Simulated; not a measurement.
# B2Ag2Sn, a composed functional: a self-consistent calculation at fixed positions

Program: an electronic-structure code (development build), plane waves with its own PAW datasets. The cell is a known structure type with other elements put in, then strained and with its atoms displaced. It was generated, and needn't be a real material.

## Input

Lengths are in Å, energies in eV and positions fractional. Keys for the starting density, mixing and convergence are left out.

```yaml
crystal:
  lattice:
    - [0.038069, 4.095347, 0.025349]
    - [4.174457, 0.038069, 0.025995]
    - [2.075926, 2.037125, -4.768926]
  atoms:
    - { symbol: B, position: [0.365057, 0.422398, 0.242975] }
    - { symbol: B, position: [0.592321, 0.633884, 0.779203] }
    - { symbol: Ag, position: [0.721885, 0.270863, 0.484527] }
    - { symbol: Ag, position: [0.259794, 0.740323, 0.500199] }
    - { symbol: Sn, position: [0.01028, 0.026118, 0.961327] }
kpoints:
  mp_grid: { grid: [5, 5, 4], shift: [0.0, 0.0, 0.5] }
magnetization:
  spin_polarized: false
scf:
  occupations: { method: methfessel_paxton, width: 0.0341 }
  lower_state_search: "off"
hamiltonian:
  pseudopotentials: { kind: paw }
  xc: { exchange: { rpbe: 0.64, rpw86: 0.36 }, correlation: pbesol }
basis:
  ecutwfc: 420
```

## Result

- Free energy: -21610.5417 eV per cell, -4322.1083 eV per atom (its zero depends on the PAW datasets)
- Energy extrapolated to zero smearing: -21610.5418 eV per cell
- Valence electrons: 58
- k-points at the start of the run: 50
- Spin: not polarised

Electrons near each atom are the smooth valence density's integral over a sphere (radii in Å: B 1.15, Ag 1.40, Sn 1.40). The spheres may overlap, only waves up to 11 Å⁻¹ are summed, and the values aren't ionic charges.

| Atom | Electrons |
|---|---|
| B 1 | 2.45 |
| B 2 | 2.35 |
| Ag 3 | 18.22 |
| Ag 4 | 18.24 |
| Sn 5 | 12.07 |

Long-wave Fourier components of the smooth valence density, as its integral over the cell times exp(-iG·r), in electrons:

| h k l | d, Å | Re | Im |
|---|---|---|---|
| 0 0 1 | 4.794 | -20.7 | 1.05 |
| 0 1 0 | 3.844 | 3.93 | -0.99 |
| 0 1 1 | 3.810 | 8.52 | 1.39 |
| 1 0 0 | 3.782 | 3.46 | -1.17 |
| 1 0 1 | 3.749 | 11.6 | 2.04 |
| 1 1 1 | 2.950 | -14.2 | -1.94 |
| 1 -1 0 | 2.897 | -13.7 | -0.66 |
| 0 1 -1 | 2.553 | 10.5 | -3.15 |
| 1 0 -1 | 2.534 | 9.12 | -1.88 |
| 1 1 0 | 2.532 | 29.0 | -1.05 |
| 0 1 2 | 2.522 | 7.63 | 1.81 |
| 1 0 2 | 2.505 | 2.60 | 2.08 |
| 1 1 2 | 2.493 | 27.9 | 4.24 |
| 1 -1 -1 | 2.479 | 27.9 | 0.03 |

This state isn't known to be the ground state.
